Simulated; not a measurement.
# Ba2FeMoO6, PBE: a self-consistent calculation at fixed positions

Program: an electronic-structure code (development build), plane waves with its own PAW datasets. The cell matches entry 1533033 of the Crystallography Open Database, at 1.038 times its volume per atom.

## Input

Lengths are in Å, energies in eV and positions fractional. Keys for the starting density, mixing and convergence are left out.

```yaml
crystal:
  lattice:
    - [0.0, 4.084588, 4.084588]
    - [4.084588, 0.0, 4.084588]
    - [4.084588, 4.084588, 0.0]
  atoms:
    - { symbol: Ba, position: [0.25, 0.25, 0.25] }
    - { symbol: Ba, position: [0.75, 0.75, 0.75] }
    - { symbol: Fe, position: [0.5, 0.5, 0.5] }
    - { symbol: Mo, position: [0.0, 0.0, 0.0] }
    - { symbol: O, position: [0.7568, 0.2432, 0.2432] }
    - { symbol: O, position: [0.2432, 0.7568, 0.2432] }
    - { symbol: O, position: [0.2432, 0.7568, 0.7568] }
    - { symbol: O, position: [0.7568, 0.2432, 0.7568] }
    - { symbol: O, position: [0.2432, 0.2432, 0.7568] }
    - { symbol: O, position: [0.7568, 0.7568, 0.2432] }
kpoints:
  mp_grid: { grid: [4, 4, 4], shift: [0.0, 0.0, 0.0] }
magnetization:
  spin_polarized: false
scf:
  occupations: { method: fermi_dirac, width: 0.0283 }
  lower_state_search: "off"
hamiltonian:
  pseudopotentials: { kind: paw }
  xc: pbe
total_charge: 2
basis:
  ecutwfc: 420
```

## Result

- Free energy: -24768.2135 eV per cell, -2476.8214 eV per atom (its zero depends on the PAW datasets)
- Energy extrapolated to zero smearing: -24768.1992 eV per cell
- Valence electrons: 84
- k-points at the start of the run: 8
- Spin: not polarised

Electrons near each atom are the smooth valence density's integral over a sphere (radii in Å: Ba 1.40, Fe 1.40, Mo 1.40, O 0.95). The spheres may overlap, only waves up to 11 Å⁻¹ are summed, and the values aren't ionic charges.

| Atom | Electrons |
|---|---|
| Ba 1 | 7.31 |
| Ba 2 | 7.31 |
| Fe 3 | 15.36 |
| Mo 4 | 12.99 |
| O 5 | 5.55 |
| O 6 | 5.55 |
| O 7 | 5.55 |
| O 8 | 5.55 |
| O 9 | 5.55 |
| O 10 | 5.55 |

Long-wave Fourier components of the smooth valence density, as its integral over the cell times exp(-iG·r), in electrons:

| h k l | d, Å | Re | Im |
|---|---|---|---|
| 0 0 1 | 4.716 | -1.72 | 0.00 |
| 0 1 0 | 4.716 | -1.72 | 0.00 |
| 1 0 0 | 4.716 | -1.72 | 0.00 |
| 1 1 1 | 4.716 | -1.72 | 0.00 |
| 0 1 1 | 4.085 | 21.9 | 0.00 |
| 1 0 1 | 4.085 | 21.9 | 0.00 |
| 1 1 0 | 4.085 | 21.9 | 0.00 |
| 0 1 -1 | 2.888 | 15.9 | 0.00 |
| 1 0 -1 | 2.888 | 15.9 | 0.00 |
| 1 1 2 | 2.888 | 15.9 | 0.00 |
| 1 2 1 | 2.888 | 15.9 | 0.00 |
| 1 -1 0 | 2.888 | 15.9 | 0.00 |
| 2 1 1 | 2.888 | 15.9 | 0.00 |
| 0 1 2 | 2.463 | -4.32 | 0.00 |

This state isn't known to be the ground state.
